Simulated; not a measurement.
# Bi4Fe4O12, PBE: a self-consistent calculation at fixed positions

Program: an electronic-structure code (development build), plane waves with its own PAW datasets. The cell matches entry 2102914 of the Crystallography Open Database, at 0.978 times its volume per atom.

## Input

Lengths are in Å, energies in eV and positions fractional. Keys for the starting density, mixing and convergence are left out.

```yaml
crystal:
  lattice:
    - [0.0, 3.20900062, 9.22544995]
    - [-2.77906847, -1.60449039, 9.22544995]
    - [2.77906847, -1.60449039, 9.22544995]
  atoms:
    - { symbol: Bi, position: [0.0, 0.0, 0.0], spin: 0.0 }
    - { symbol: Bi, position: [0.5, 0.5, 0.5], spin: 0.0 }
    - { symbol: Bi, position: [0.25, 0.25, 0.25], spin: 0.0 }
    - { symbol: Bi, position: [0.75, 0.75, 0.75], spin: 0.0 }
    - { symbol: Fe, position: [0.110775, 0.110775, 0.110775], spin: 4.0 }
    - { symbol: Fe, position: [0.610775, 0.610775, 0.610775], spin: 4.0 }
    - { symbol: Fe, position: [0.360775, 0.360775, 0.360775], spin: -4.0 }
    - { symbol: Fe, position: [0.860775, 0.860775, 0.860775], spin: -4.0 }
    - { symbol: O, position: [0.494195, 0.028095, 0.907795], spin: 0.0 }
    - { symbol: O, position: [0.994195, 0.528095, 0.407795], spin: 0.0 }
    - { symbol: O, position: [0.407795, 0.994195, 0.528095], spin: 0.0 }
    - { symbol: O, position: [0.907795, 0.494195, 0.028095], spin: 0.0 }
    - { symbol: O, position: [0.028095, 0.907795, 0.494195], spin: 0.0 }
    - { symbol: O, position: [0.528095, 0.407795, 0.994195], spin: 0.0 }
    - { symbol: O, position: [0.278095, 0.744195, 0.157795], spin: 0.0 }
    - { symbol: O, position: [0.778095, 0.244195, 0.657795], spin: 0.0 }
    - { symbol: O, position: [0.244195, 0.657795, 0.778095], spin: 0.0 }
    - { symbol: O, position: [0.744195, 0.157795, 0.278095], spin: 0.0 }
    - { symbol: O, position: [0.157795, 0.278095, 0.744195], spin: 0.0 }
    - { symbol: O, position: [0.657795, 0.778095, 0.244195], spin: 0.0 }
kpoints:
  mp_grid: { grid: [4, 4, 4], shift: [0.5, 0.5, 0.5] }
magnetization:
  spin_polarized: true
scf:
  occupations: { method: gaussian, width: 0.0757 }
hamiltonian:
  pseudopotentials: { kind: paw }
  xc: pbe
basis:
  ecutwfc: 420
```

## Result

- Free energy: -74311.8108 eV per cell, -3715.5905 eV per atom (its zero depends on the PAW datasets)
- Energy extrapolated to zero smearing: -74311.8108 eV per cell
- Valence electrons: 196
- k-points at the start of the run: 12
- Spin: collinear
- Total spin moment of the cell: about 0.0 μB

Electrons near each atom are the smooth valence density's integral over a sphere (radii in Å: Bi 1.40, Fe 1.40, O 0.95). The spheres may overlap, only waves up to 11 Å⁻¹ are summed, and the values aren't ionic charges. The spin moments are the program's own, from other spheres that don't overlap.

| Atom | Electrons | Spin moment, μB |
|---|---|---|
| Bi 1 | 12.65 | 0.00 |
| Bi 2 | 12.65 | 0.00 |
| Bi 3 | 12.65 | 0.00 |
| Bi 4 | 12.65 | 0.00 |
| Fe 5 | 16.00 | 3.45 |
| Fe 6 | 16.00 | 3.45 |
| Fe 7 | 16.00 | -3.45 |
| Fe 8 | 16.00 | -3.45 |
| O 9 | 5.68 | 0.06 |
| O 10 | 5.68 | 0.06 |
| O 11 | 5.68 | 0.06 |
| O 12 | 5.68 | 0.06 |
| O 13 | 5.68 | 0.06 |
| O 14 | 5.68 | 0.06 |
| O 15 | 5.68 | -0.06 |
| O 16 | 5.68 | -0.06 |
| O 17 | 5.68 | -0.06 |
| O 18 | 5.68 | -0.06 |
| O 19 | 5.68 | -0.06 |
| O 20 | 5.68 | -0.06 |

Long-wave Fourier components of the smooth valence density, as its integral over the cell times exp(-iG·r), in electrons:

| h k l | d, Å | Re | Im |
|---|---|---|---|
| 1 1 2 | 3.951 | -20.5 | -31.2 |
| 2 1 1 | 3.951 | -20.5 | -31.2 |
| 1 2 1 | 3.951 | -20.5 | -31.2 |
| 3 2 3 | 2.809 | 52.8 | 16.4 |
| 2 3 3 | 2.809 | 52.8 | 16.4 |
| 3 3 2 | 2.809 | 52.8 | 16.4 |
| 0 1 -1 | 2.779 | 53.0 | 0.00 |
| 1 0 -1 | 2.779 | 53.0 | 0.00 |
| 1 -1 0 | 2.779 | 53.0 | 0.00 |
| 2 1 3 | 2.380 | -16.3 | 13.4 |
| 3 1 2 | 2.380 | 16.3 | -13.4 |
| 1 2 3 | 2.380 | 16.3 | -13.4 |
| 2 3 1 | 2.380 | 16.3 | -13.4 |
| 3 2 1 | 2.380 | -16.3 | 13.4 |

This state isn't known to be the ground state.
